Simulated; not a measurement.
# SRb2Li6, PBE: a self-consistent calculation at fixed positions

Program: an electronic-structure code (development build), plane waves with its own PAW datasets. The cell is a known structure type with other elements put in, at an estimated volume. It was generated, and needn't be a real material.

## Input

Lengths are in Å, energies in eV and positions fractional. Keys for the starting density, mixing and convergence are left out.

```yaml
crystal:
  lattice:
    - [0.0, 4.354423, 4.354423]
    - [4.354423, 0.0, 4.354423]
    - [4.354423, 4.354423, 0.0]
  atoms:
    - { symbol: S, position: [0.0, 0.0, 0.0] }
    - { symbol: Rb, position: [0.25, 0.25, 0.25] }
    - { symbol: Rb, position: [0.75, 0.75, 0.75] }
    - { symbol: Li, position: [0.76, 0.24, 0.24] }
    - { symbol: Li, position: [0.24, 0.76, 0.24] }
    - { symbol: Li, position: [0.24, 0.76, 0.76] }
    - { symbol: Li, position: [0.76, 0.24, 0.76] }
    - { symbol: Li, position: [0.24, 0.24, 0.76] }
    - { symbol: Li, position: [0.76, 0.76, 0.24] }
kpoints:
  mp_grid: { grid: [4, 4, 4], shift: [0.0, 0.0, 0.0] }
magnetization:
  spin_polarized: false
scf:
  occupations: { method: fermi_dirac }
  lower_state_search: "off"
hamiltonian:
  pseudopotentials: { kind: paw }
  xc: pbe
basis:
  ecutwfc: 420
```

## Result

- Free energy: -8663.2013 eV per cell, -962.5779 eV per atom (its zero depends on the PAW datasets)
- Energy extrapolated to zero smearing: -8663.1418 eV per cell
- Valence electrons: 42
- k-points at the start of the run: 8
- Spin: not polarised

Electrons near each atom are the smooth valence density's integral over a sphere (radii in Å: S 1.32, Rb 1.40, Li 1.40). The spheres may overlap, only waves up to 11 Å⁻¹ are summed, and the values aren't ionic charges.

| Atom | Electrons |
|---|---|
| S 1 | 5.70 |
| Rb 2 | 7.55 |
| Rb 3 | 7.55 |
| Li 4 | 3.02 |
| Li 5 | 3.02 |
| Li 6 | 3.02 |
| Li 7 | 3.02 |
| Li 8 | 3.02 |
| Li 9 | 3.02 |

Long-wave Fourier components of the smooth valence density, as its integral over the cell times exp(-iG·r), in electrons:

| h k l | d, Å | Re | Im |
|---|---|---|---|
| 0 0 1 | 5.028 | 5.33 | 0.00 |
| 0 1 0 | 5.028 | 5.33 | 0.00 |
| 1 0 0 | 5.028 | 5.33 | 0.00 |
| 1 1 1 | 5.028 | 5.33 | 0.00 |
| 0 1 1 | 4.354 | -2.98 | 0.00 |
| 1 0 1 | 4.354 | -2.98 | 0.00 |
| 1 1 0 | 4.354 | -2.98 | 0.00 |
| 0 1 -1 | 3.079 | 7.77 | 0.00 |
| 1 0 -1 | 3.079 | 7.77 | 0.00 |
| 1 1 2 | 3.079 | 7.77 | 0.00 |
| 1 2 1 | 3.079 | 7.77 | 0.00 |
| 1 -1 0 | 3.079 | 7.77 | 0.00 |
| 2 1 1 | 3.079 | 7.77 | 0.00 |
| 0 1 2 | 2.626 | 1.84 | 0.00 |

This state isn't known to be the ground state.
